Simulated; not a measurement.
# SiBaF6, r2SCAN: a self-consistent calculation at fixed positions

Program: an electronic-structure code (development build), plane waves with its own PAW datasets. The cell is strained, with displaced atoms. It was generated, and needn't be a real material.

## Input

Lengths are in Å, energies in eV and positions fractional. Keys for the starting density, mixing and convergence are left out.

```yaml
crystal:
  lattice:
    - [4.800056, -0.029412, -0.024896]
    - [-0.694678, 4.800761, -0.005839]
    - [-0.685195, -0.777232, 4.841148]
  atoms:
    - { symbol: Si, position: [0.984614, 0.98218, 0.035614] }
    - { symbol: Ba, position: [0.515124, 0.508958, 0.475904] }
    - { symbol: F, position: [0.731988, 0.748086, 0.01485] }
    - { symbol: F, position: [0.041807, 0.734925, 0.736992] }
    - { symbol: F, position: [0.799444, 0.117005, 0.742976] }
    - { symbol: F, position: [0.263028, 0.25756, 0.894058] }
    - { symbol: F, position: [0.28114, 0.90573, 0.273447] }
    - { symbol: F, position: [0.932098, 0.251534, 0.217698] }
kpoints:
  mp_grid: { grid: [4, 4, 4], shift: [0.0, 0.5, 0.0] }
magnetization:
  spin_polarized: false
scf:
  occupations: { method: cold, width: 0.0131 }
  lower_state_search: "off"
hamiltonian:
  pseudopotentials: { kind: paw }
  xc: r2scan
basis:
  ecutwfc: 500
```

## Result

- Free energy: -11472.5791 eV per cell, -1434.0724 eV per atom (its zero depends on the PAW datasets)
- Energy extrapolated to zero smearing: -11472.5791 eV per cell
- Valence electrons: 56
- k-points at the start of the run: 32
- Spin: not polarised

Electrons near each atom are the smooth valence density's integral over a sphere (radii in Å: Si 1.40, Ba 1.40, F 0.96). The spheres may overlap, only waves up to 11 Å⁻¹ are summed, and the values aren't ionic charges.

| Atom | Electrons |
|---|---|
| Si 1 | 7.44 |
| Ba 2 | 7.28 |
| F 3 | 6.92 |
| F 4 | 6.78 |
| F 5 | 6.79 |
| F 6 | 6.73 |
| F 7 | 6.76 |
| F 8 | 6.88 |

Long-wave Fourier components of the smooth valence density, as the integral over the cell of the density times exp(-iG·r), in electrons:

| h k l | d, Å | Re | Im |
|---|---|---|---|
| 0 0 1 | 4.836 | 6.95 | 2.48 |
| 0 1 0 | 4.734 | 4.99 | -0.32 |
| 1 0 0 | 4.680 | 7.45 | 1.45 |
| 0 1 -1 | 3.694 | 4.79 | -0.29 |
| 1 0 -1 | 3.683 | 8.73 | -1.60 |
| 1 -1 0 | 3.658 | 6.50 | 1.26 |
| 0 1 1 | 3.139 | 3.25 | -1.54 |
| 1 0 1 | 3.114 | 1.06 | 5.43 |
| 1 1 0 | 3.074 | 3.47 | -2.15 |
| 1 -1 -1 | 2.925 | 6.12 | -1.75 |
| 1 -1 1 | 2.910 | 8.78 | 6.32 |
| 1 1 -1 | 2.889 | 6.12 | 1.87 |
| 0 0 2 | 2.418 | -10.3 | 2.49 |
| 1 1 1 | 2.374 | -26.2 | -2.04 |

This state isn't known to be the ground state.
